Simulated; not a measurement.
# LiCs2F6Si, a composed functional: a self-consistent calculation at fixed positions

Program: an electronic-structure code (development build), plane waves with its own PAW datasets. The cell is a known structure type with other elements put in, at an estimated volume. It was generated, and needn't be a real material.

## Input

Lengths are in Å, energies in eV and positions fractional. Keys for the starting density, mixing and convergence are left out.

```yaml
crystal:
  lattice:
    - [3.077696, 5.330723, 0.0]
    - [-3.077696, 5.330723, 0.0]
    - [0.0, 0.0, 5.009813]
  atoms:
    - { symbol: Li, position: [0.0, 0.0, 0.5] }
    - { symbol: Cs, position: [0.3333, 0.3333, 0.2699] }
    - { symbol: Cs, position: [0.6666, 0.6667, 0.7301] }
    - { symbol: F, position: [0.1388, 0.1392, 0.7618] }
    - { symbol: F, position: [0.722, 0.1388, 0.7618] }
    - { symbol: F, position: [0.1392, 0.722, 0.7618] }
    - { symbol: F, position: [0.278, 0.8608, 0.2382] }
    - { symbol: F, position: [0.8608, 0.8612, 0.2382] }
    - { symbol: F, position: [0.8612, 0.278, 0.2382] }
    - { symbol: Si, position: [0.0, 0.0, 0.0] }
kpoints:
  mp_grid: { grid: [4, 4, 4], shift: [0.0, 0.0, 0.0] }
magnetization:
  spin_polarized: false
scf:
  occupations: { method: gaussian, width: 0.138 }
  lower_state_search: "off"
hamiltonian:
  pseudopotentials: { kind: paw }
  xc: { exchange: b88, correlation: pbe }
basis:
  ecutwfc: 420
```

## Result

- Free energy: -17099.8887 eV per cell, -1709.9889 eV per atom (its zero depends on the PAW datasets)
- Energy extrapolated to zero smearing: -17099.8688 eV per cell
- Valence electrons: 67
- k-points at the start of the run: 24
- Spin: not polarised

Electrons near each atom are the smooth valence density's integral over a sphere (radii in Å: Li 1.40, Cs 1.40, F 0.96, Si 1.40). The spheres may overlap, only waves up to 11 Å⁻¹ are summed, and the values aren't ionic charges.

| Atom | Electrons |
|---|---|
| Li 1 | 3.94 |
| Cs 2 | 6.72 |
| Cs 3 | 6.72 |
| F 4 | 6.73 |
| F 5 | 6.73 |
| F 6 | 6.73 |
| F 7 | 6.73 |
| F 8 | 6.73 |
| F 9 | 6.73 |
| Si 10 | 4.51 |

Long-wave Fourier components of the smooth valence density, as its integral over the cell times exp(-iG·r), in electrons:

| h k l | d, Å | Re | Im |
|---|---|---|---|
| 0 1 0 | 5.331 | 13.3 | 0.00 |
| 1 0 0 | 5.331 | 13.3 | 0.00 |
| 1 1 0 | 5.331 | 13.3 | 0.00 |
| 0 0 1 | 5.010 | 1.35 | 0.00 |
| 0 1 1 | 3.651 | 0.24 | 0.00 |
| 0 1 -1 | 3.651 | 1.51 | 0.00 |
| 1 0 1 | 3.651 | 0.24 | 0.00 |
| 1 0 -1 | 3.651 | 1.51 | 0.00 |
| 1 1 1 | 3.651 | 1.51 | 0.00 |
| 1 1 -1 | 3.651 | 0.24 | 0.00 |
| 1 2 0 | 3.078 | 0.98 | 0.05 |
| 1 -1 0 | 3.078 | 0.98 | 0.05 |
| 2 1 0 | 3.078 | 0.98 | -0.05 |
| 0 2 0 | 2.665 | -13.1 | 0.00 |

This state isn't known to be the ground state.
